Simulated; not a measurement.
# MnPr, a composed functional: a self-consistent calculation at fixed positions

Program: an electronic-structure code (development build), plane waves with its own PAW datasets. The cell is a known structure type with other elements put in, at an estimated volume. It was generated, and needn't be a real material.

## Input

Lengths are in Å, energies in eV and positions fractional. Keys for the starting density, mixing and convergence are left out.

```yaml
crystal:
  lattice:
    - [3.61143811, 0.0, 0.0]
    - [0.0, 3.61143811, 0.0]
    - [0.0, 0.0, 3.61143811]
  atoms:
    - { symbol: Mn, position: [0.5, 0.5, 0.5], spin: 4.5 }
    - { symbol: Pr, position: [0.0, 0.0, 0.0], spin: 2.0 }
kpoints:
  mp_grid: { grid: [3, 3, 3], shift: [0, 0, 0] }
magnetization:
  spin_polarized: true
scf:
  occupations: { method: fermi_dirac }
hamiltonian:
  pseudopotentials: { kind: paw }
  xc:
    exchange: pbe
    correlation: pbe
    exx: [{ coeff: 0.195, omega: 0.974 }, { coeff: 0.045 }]
basis:
  ecutwfc: 420
```

## Result

The hybrid ran on the mesh above. Its free energy and density were then corrected to a 5×5×5 mesh, by adding the change that a PBE run showed between the two meshes.

- Free energy: -10834.6419 eV per cell, -5417.3210 eV per atom (its zero depends on the PAW datasets)
- Valence electrons: 28
- Spin: collinear
- Total spin moment of the cell: about 6.3 μB

Electrons near each atom are the smooth valence density's integral over a sphere (radii in Å: Mn 1.40, Pr 1.40). The spheres may overlap, only waves up to 11 Å⁻¹ are summed, and the values aren't ionic charges. The spin moments are the program's own, from other spheres that don't overlap.

| Atom | Electrons | Spin moment, μB |
|---|---|---|
| Mn 1 | 14.04 | 4.46 |
| Pr 2 | 10.52 | 2.07 |

Long-wave Fourier components of the smooth valence density, as its integral over the cell times exp(-iG·r), in electrons:

| h k l | d, Å | Re | Im |
|---|---|---|---|
| 0 0 1 | 3.611 | -4.40 | 0.00 |
| 0 1 0 | 3.611 | -4.40 | 0.00 |
| 1 0 0 | 3.611 | -4.40 | 0.00 |
| 0 1 1 | 2.554 | 13.5 | 0.00 |
| 0 1 -1 | 2.554 | 13.5 | 0.00 |
| 1 0 1 | 2.554 | 13.5 | 0.00 |
| 1 0 -1 | 2.554 | 13.5 | 0.00 |
| 1 1 0 | 2.554 | 13.5 | 0.00 |
| 1 -1 0 | 2.554 | 13.5 | 0.00 |
| 1 1 1 | 2.085 | -4.95 | 0.00 |
| 1 1 -1 | 2.085 | -5.01 | 0.00 |
| 1 -1 1 | 2.085 | -5.01 | 0.00 |
| 1 -1 -1 | 2.085 | -5.01 | 0.00 |
| 0 0 2 | 1.806 | 8.46 | 0.00 |

This state isn't known to be the ground state. An open f shell has many self-consistent states, and a run often ends in a higher one.
